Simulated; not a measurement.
# In8Ni2La2, PBE: a self-consistent calculation at fixed positions

Program: an electronic-structure code (development build), plane waves with its own PAW datasets. The cell is a slab in vacuum. It was generated, and needn't be a real material.

## Input

Lengths are in Å, energies in eV and positions fractional. Keys for the starting density, mixing and convergence are left out.

```yaml
crystal:
  lattice:
    - [8.763805, 0.0, 0.0]
    - [1.093987, -4.373565, 0.0]
    - [0.0, 0.0, 16.466455]
  atoms:
    - { symbol: In, position: [0.999584, 0.519684, 0.320272] }
    - { symbol: In, position: [0.972241, 0.531086, 0.06624] }
    - { symbol: Ni, position: [0.441651, 0.800112, 0.183058] }
    - { symbol: Ni, position: [0.573024, 0.203384, 0.416375] }
    - { symbol: In, position: [0.378402, 0.295438, 0.272778] }
    - { symbol: In, position: [0.626913, 0.706707, 0.034058] }
    - { symbol: In, position: [0.612104, 0.753882, 0.326089] }
    - { symbol: In, position: [0.396103, 0.295484, 0.083405] }
    - { symbol: La, position: [0.731462, 0.135977, 0.191388] }
    - { symbol: La, position: [0.267055, 0.874399, 0.380942] }
    - { symbol: In, position: [0.163546, 0.922978, 0.200513] }
    - { symbol: In, position: [0.853565, 0.085074, 0.40568] }
kpoints:
  mp_grid: { grid: [2, 4, 1], shift: [0.0, 0.5, 0.0] }
magnetization:
  spin_polarized: false
scf:
  occupations: { method: fermi_dirac }
  lower_state_search: "off"
hamiltonian:
  pseudopotentials: { kind: paw }
  xc: pbe
basis:
  ecutwfc: 420
```

## Result

- Free energy: -68960.7399 eV per cell, -5746.7283 eV per atom (its zero depends on the PAW datasets)
- Energy extrapolated to zero smearing: -68960.5767 eV per cell
- Valence electrons: 162
- k-points at the start of the run: 4
- Spin: not polarised

Electrons near each atom are the smooth valence density's integral over a sphere (radii in Å: In 1.40, Ni 1.38, La 1.40). The spheres may overlap, only waves up to 11 Å⁻¹ are summed, and the values aren't ionic charges.

| Atom | Electrons |
|---|---|
| In 1 | 11.46 |
| In 2 | 11.30 |
| Ni 3 | 17.64 |
| Ni 4 | 17.44 |
| In 5 | 11.67 |
| In 6 | 11.39 |
| In 7 | 11.62 |
| In 8 | 11.39 |
| La 9 | 8.19 |
| La 10 | 8.28 |
| In 11 | 11.52 |
| In 12 | 11.51 |

Long-wave Fourier components of the smooth valence density, as its integral over the cell times exp(-iG·r), in electrons:

| h k l | d, Å | Re | Im |
|---|---|---|---|
| 0 0 1 | 16.466 | 3.27 | -111 |
| 1 0 0 | 8.502 | -32.3 | 3.71 |
| 0 0 2 | 8.233 | -15.6 | 7.60 |
| 1 0 1 | 7.554 | -8.32 | 13.0 |
| 1 0 -1 | 7.554 | 3.98 | -30.3 |
| 1 0 2 | 5.915 | -12.9 | 24.0 |
| 1 0 -2 | 5.915 | 18.7 | 17.1 |
| 0 0 3 | 5.489 | 13.7 | -31.6 |
| 1 0 3 | 4.611 | 26.6 | 18.0 |
| 1 0 -3 | 4.611 | -10.6 | 8.67 |
| 0 1 0 | 4.374 | 8.09 | 2.80 |
| 1 1 0 | 4.341 | -9.70 | 1.57 |
| 2 0 0 | 4.251 | 24.7 | 1.68 |
| 0 1 1 | 4.227 | -12.1 | 9.07 |

This state isn't known to be the ground state.
